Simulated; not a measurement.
# Co2O4, B3LYP: a self-consistent calculation at fixed positions

Program: an electronic-structure code (development build), plane waves with its own PAW datasets. The cell is a known structure type with other elements put in, at an estimated volume. It was generated, and needn't be a real material.

## Input

Lengths are in Å, energies in eV and positions fractional. Keys for the starting density, mixing and convergence are left out.

```yaml
crystal:
  lattice:
    - [4.468123, 0.0, 0.0]
    - [0.0, 4.468123, 0.0]
    - [0.0, 0.0, 2.879065]
  atoms:
    - { symbol: Co, position: [0.0, 0.0, 0.0], spin: 3.0 }
    - { symbol: Co, position: [0.5, 0.5, 0.5], spin: 3.0 }
    - { symbol: O, position: [0.2821, 0.2821, 0.0], spin: 0.0 }
    - { symbol: O, position: [0.2179, 0.7821, 0.5], spin: 0.0 }
    - { symbol: O, position: [0.7179, 0.7179, 0.0], spin: 0.0 }
    - { symbol: O, position: [0.7821, 0.2179, 0.5], spin: 0.0 }
kpoints:
  mp_grid: { grid: [4, 4, 6], shift: [0, 0, 0] }
magnetization:
  spin_polarized: true
scf:
  occupations: { method: methfessel_paxton, width: 0.0382 }
hamiltonian:
  pseudopotentials: { kind: paw }
  xc: b3lyp
basis:
  ecutwfc: 420
```

## Result

- Free energy: -12535.4836 eV per cell, -2089.2473 eV per atom (its zero depends on the PAW datasets)
- Energy extrapolated to zero smearing: -12535.4836 eV per cell
- Valence electrons: 58
- k-points at the start of the run: 24
- Spin: collinear
- Total spin moment of the cell: about 2.0 μB

Electrons near each atom are the smooth valence density's integral over a sphere (radii in Å: Co 1.39, O 0.95). The spheres may overlap, only waves up to 11 Å⁻¹ are summed, and the values aren't ionic charges. The spin moments are the program's own, from other spheres that don't overlap.

| Atom | Electrons | Spin moment, μB |
|---|---|---|
| Co 1 | 17.69 | 0.50 |
| Co 2 | 17.69 | 0.50 |
| O 3 | 5.65 | 0.21 |
| O 4 | 5.65 | 0.21 |
| O 5 | 5.65 | 0.21 |
| O 6 | 5.65 | 0.21 |

Long-wave Fourier components of the smooth valence density, as the integral over the cell of the density times exp(-iG·r), in electrons:

| h k l | d, Å | Re | Im |
|---|---|---|---|
| 1 1 0 | 3.159 | 25.9 | 0.00 |
| 1 -1 0 | 3.159 | 25.9 | 0.00 |
| 0 1 1 | 2.420 | 18.9 | 0.00 |
| 0 1 -1 | 2.420 | 18.9 | 0.00 |
| 1 0 1 | 2.420 | 18.9 | 0.00 |
| 1 0 -1 | 2.420 | 18.9 | 0.00 |
| 0 2 0 | 2.234 | 8.15 | 0.00 |
| 2 0 0 | 2.234 | 8.15 | 0.00 |
| 1 1 1 | 2.128 | -12.5 | 0.00 |
| 1 1 -1 | 2.128 | -12.5 | 0.00 |
| 1 -1 1 | 2.128 | 12.5 | 0.00 |
| 1 -1 -1 | 2.128 | 12.5 | 0.00 |
| 1 2 0 | 1.998 | 4.59 | 0.00 |
| 1 -2 0 | 1.998 | -4.59 | 0.00 |

This state isn't known to be the ground state. A hybrid can settle in a wrong state on a partly filled d or f shell, so these values are doubtful.
